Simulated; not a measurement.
# Pt4Au4Ca4, a composed functional: a self-consistent calculation at fixed positions

Program: an electronic-structure code (development build), plane waves with its own PAW datasets. The cell is a known structure type with other elements put in, at an estimated volume. It was generated, and needn't be a real material.

## Input

Lengths are in Å, energies in eV and positions fractional. Keys for the starting density, mixing and convergence are left out.

```yaml
crystal:
  lattice:
    - [7.021599, 0.0, 0.0]
    - [0.0, 4.216817, 0.0]
    - [0.0, 0.0, 8.059407]
  atoms:
    - { symbol: Pt, position: [0.2702, 0.25, 0.3759] }
    - { symbol: Pt, position: [0.2298, 0.75, 0.8759] }
    - { symbol: Pt, position: [0.7702, 0.25, 0.1241] }
    - { symbol: Pt, position: [0.7298, 0.75, 0.6241] }
    - { symbol: Au, position: [0.1484, 0.25, 0.065] }
    - { symbol: Au, position: [0.3516, 0.75, 0.565] }
    - { symbol: Au, position: [0.6484, 0.25, 0.435] }
    - { symbol: Au, position: [0.8516, 0.75, 0.935] }
    - { symbol: Ca, position: [0.0291, 0.25, 0.6787] }
    - { symbol: Ca, position: [0.4709, 0.75, 0.1787] }
    - { symbol: Ca, position: [0.5291, 0.25, 0.8213] }
    - { symbol: Ca, position: [0.9709, 0.75, 0.3213] }
kpoints:
  mp_grid: { grid: [3, 4, 3], shift: [0.5, 0.0, 0.0] }
magnetization:
  spin_polarized: false
scf:
  occupations: { method: fermi_dirac }
  lower_state_search: "off"
hamiltonian:
  pseudopotentials: { kind: paw }
  xc: { exchange: { rpw86: 0.39, pbe: 0.61 }, correlation: vwn5 }
basis:
  ecutwfc: 420
```

## Result

- Free energy: -111071.0690 eV per cell, -9255.9224 eV per atom (its zero depends on the PAW datasets)
- Energy extrapolated to zero smearing: -111071.0017 eV per cell
- Valence electrons: 188
- k-points at the start of the run: 12
- Spin: not polarised

Electrons near each atom are the smooth valence density's integral over a sphere (radii in Å: Pt 1.40, Au 1.40, Ca 1.40). The spheres may overlap, only waves up to 11 Å⁻¹ are summed, and the values aren't ionic charges.

| Atom | Electrons |
|---|---|
| Pt 1 | 17.16 |
| Pt 2 | 17.16 |
| Pt 3 | 17.16 |
| Pt 4 | 17.16 |
| Au 5 | 18.05 |
| Au 6 | 18.05 |
| Au 7 | 18.05 |
| Au 8 | 18.05 |
| Ca 9 | 8.56 |
| Ca 10 | 8.56 |
| Ca 11 | 8.56 |
| Ca 12 | 8.56 |

Long-wave Fourier components of the smooth valence density, as its integral over the cell times exp(-iG·r), in electrons:

| h k l | d, Å | Re | Im |
|---|---|---|---|
| 1 0 1 | 5.294 | 27.1 | 0.00 |
| 1 0 -1 | 5.294 | 27.1 | 0.00 |
| 0 0 2 | 4.030 | 22.6 | 0.00 |
| 0 1 1 | 3.736 | -34.6 | 0.00 |
| 0 1 -1 | 3.736 | 34.6 | 0.00 |
| 2 0 0 | 3.511 | -40.0 | 0.00 |
| 1 0 2 | 3.495 | 14.6 | 0.00 |
| 1 0 -2 | 3.495 | -14.6 | 0.00 |
| 1 1 1 | 3.298 | -2.07 | 0.00 |
| 1 1 -1 | 3.298 | -2.07 | 0.00 |
| 1 -1 1 | 3.298 | 2.07 | 0.00 |
| 1 -1 -1 | 3.298 | 2.07 | 0.00 |
| 2 0 1 | 3.219 | -3.14 | 0.00 |
| 2 0 -1 | 3.219 | 3.14 | 0.00 |

This state isn't known to be the ground state.
